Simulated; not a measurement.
# YGa2, r2SCAN: a self-consistent calculation at fixed positions

Program: an electronic-structure code (development build), plane waves with its own PAW datasets. The cell is a known structure type with other elements put in, at an estimated volume. It was generated, and needn't be a real material.

## Input

Lengths are in Å, energies in eV and positions fractional. Keys for the starting density, mixing and convergence are left out.

```yaml
crystal:
  lattice:
    - [3.928978, 0.0, 0.0]
    - [-1.964489, 3.402598, 0.0]
    - [0.0, 0.0, 4.246989]
  atoms:
    - { symbol: "Y", position: [0.0, 0.0, 0.0] }
    - { symbol: Ga, position: [0.3333, 0.6667, 0.5] }
    - { symbol: Ga, position: [0.6666, 0.3333, 0.5] }
kpoints:
  mp_grid: { grid: [5, 5, 4], shift: [0.0, 0.0, 0.0] }
magnetization:
  spin_polarized: false
scf:
  occupations: { method: fermi_dirac }
  lower_state_search: "off"
hamiltonian:
  pseudopotentials: { kind: paw }
  xc: r2scan
basis:
  ecutwfc: 500
```

## Result

- Free energy: -11442.2514 eV per cell, -3814.0838 eV per atom (its zero depends on the PAW datasets)
- Energy extrapolated to zero smearing: -11442.2408 eV per cell
- Valence electrons: 37
- k-points at the start of the run: 27
- Spin: not polarised

Electrons near each atom are the smooth valence density's integral over a sphere (radii in Å: Y 1.40, Ga 1.40). The spheres may overlap, only waves up to 11 Å⁻¹ are summed, and the values aren't ionic charges.

| Atom | Electrons |
|---|---|
| Y 1 | 8.92 |
| Ga 2 | 12.63 |
| Ga 3 | 12.63 |

Long-wave Fourier components of the smooth valence density, as its integral over the cell times exp(-iG·r), in electrons:

| h k l | d, Å | Re | Im |
|---|---|---|---|
| 0 0 1 | 4.247 | -14.1 | 0.00 |
| 0 1 0 | 3.403 | -3.82 | 0.00 |
| 1 0 0 | 3.403 | -3.83 | 0.00 |
| 1 -1 0 | 3.403 | -3.83 | 0.00 |
| 0 1 1 | 2.655 | 12.9 | 0.00 |
| 0 1 -1 | 2.655 | 12.9 | 0.00 |
| 1 0 1 | 2.655 | 13.0 | 0.00 |
| 1 0 -1 | 2.655 | 13.0 | 0.00 |
| 1 -1 1 | 2.655 | 13.0 | 0.00 |
| 1 -1 -1 | 2.655 | 13.0 | 0.00 |
| 0 0 2 | 2.123 | 17.6 | 0.00 |
| 1 1 0 | 1.964 | 16.3 | 0.00 |
| 1 -2 0 | 1.964 | 16.3 | 0.00 |
| 2 -1 0 | 1.964 | 16.3 | 0.01 |

This state isn't known to be the ground state.
